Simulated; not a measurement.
# TaCo3, PBE0: a self-consistent calculation at fixed positions

Program: an electronic-structure code (development build), plane waves with its own PAW datasets. The cell is a known structure type with other elements put in, at an estimated volume. It was generated, and needn't be a real material.

## Input

Lengths are in Å, energies in eV and positions fractional. Keys for the starting density, mixing and convergence are left out.

```yaml
crystal:
  lattice:
    - [0.0, 3.580401, 0.0]
    - [3.580401, 0.0, 0.0]
    - [1.7902, 1.7902, -3.980181]
  atoms:
    - { symbol: Ta, position: [0.5, 0.5, 0.0] }
    - { symbol: Co, position: [0.0, 0.0, 0.0], spin: 3.0 }
    - { symbol: Co, position: [0.75, 0.25, 0.5], spin: 3.0 }
    - { symbol: Co, position: [0.25, 0.75, 0.5], spin: 3.0 }
kpoints:
  mp_grid: { grid: [6, 6, 5], shift: [0, 0, 0] }
magnetization:
  spin_polarized: true
scf:
  occupations: { method: fermi_dirac }
hamiltonian:
  pseudopotentials: { kind: paw }
  xc: pbe0
basis:
  ecutwfc: 420
```

## Result

- Free energy: -25303.2221 eV per cell, -6325.8055 eV per atom (its zero depends on the PAW datasets)
- Energy extrapolated to zero smearing: -25303.2164 eV per cell
- Valence electrons: 64
- k-points at the start of the run: 55
- Spin: collinear
- Total spin moment of the cell: about 3.5 μB

Electrons near each atom are the smooth valence density's integral over a sphere (radii in Å: Ta 1.40, Co 1.39). The spheres may overlap, only waves up to 11 Å⁻¹ are summed, and the values aren't ionic charges. The spin moments are the program's own, from other spheres that don't overlap.

| Atom | Electrons | Spin moment, μB |
|---|---|---|
| Ta 1 | 11.35 | -0.56 |
| Co 2 | 17.04 | 1.59 |
| Co 3 | 16.94 | 1.54 |
| Co 4 | 16.94 | 1.54 |

Long-wave Fourier components of the smooth valence density, as the integral over the cell of the density times exp(-iG·r), in electrons:

| h k l | d, Å | Re | Im |
|---|---|---|---|
| 0 0 1 | 3.980 | -5.63 | 0.00 |
| 0 1 0 | 3.265 | 6.00 | 0.00 |
| 0 1 1 | 3.265 | 6.00 | 0.00 |
| 1 0 0 | 3.265 | 6.00 | 0.00 |
| 1 0 1 | 3.265 | 5.99 | 0.00 |
| 1 1 1 | 2.532 | -6.29 | 0.00 |
| 1 -1 0 | 2.532 | -6.30 | 0.00 |
| 1 1 0 | 2.136 | 34.1 | 0.00 |
| 1 1 2 | 2.136 | 34.1 | 0.00 |
| 1 -1 1 | 2.136 | 34.1 | 0.00 |
| 1 -1 -1 | 2.136 | 34.1 | 0.00 |
| 0 1 2 | 2.132 | 6.20 | 0.00 |
| 0 1 -1 | 2.132 | 6.18 | 0.00 |
| 1 0 2 | 2.132 | 6.17 | 0.00 |

This state isn't known to be the ground state.
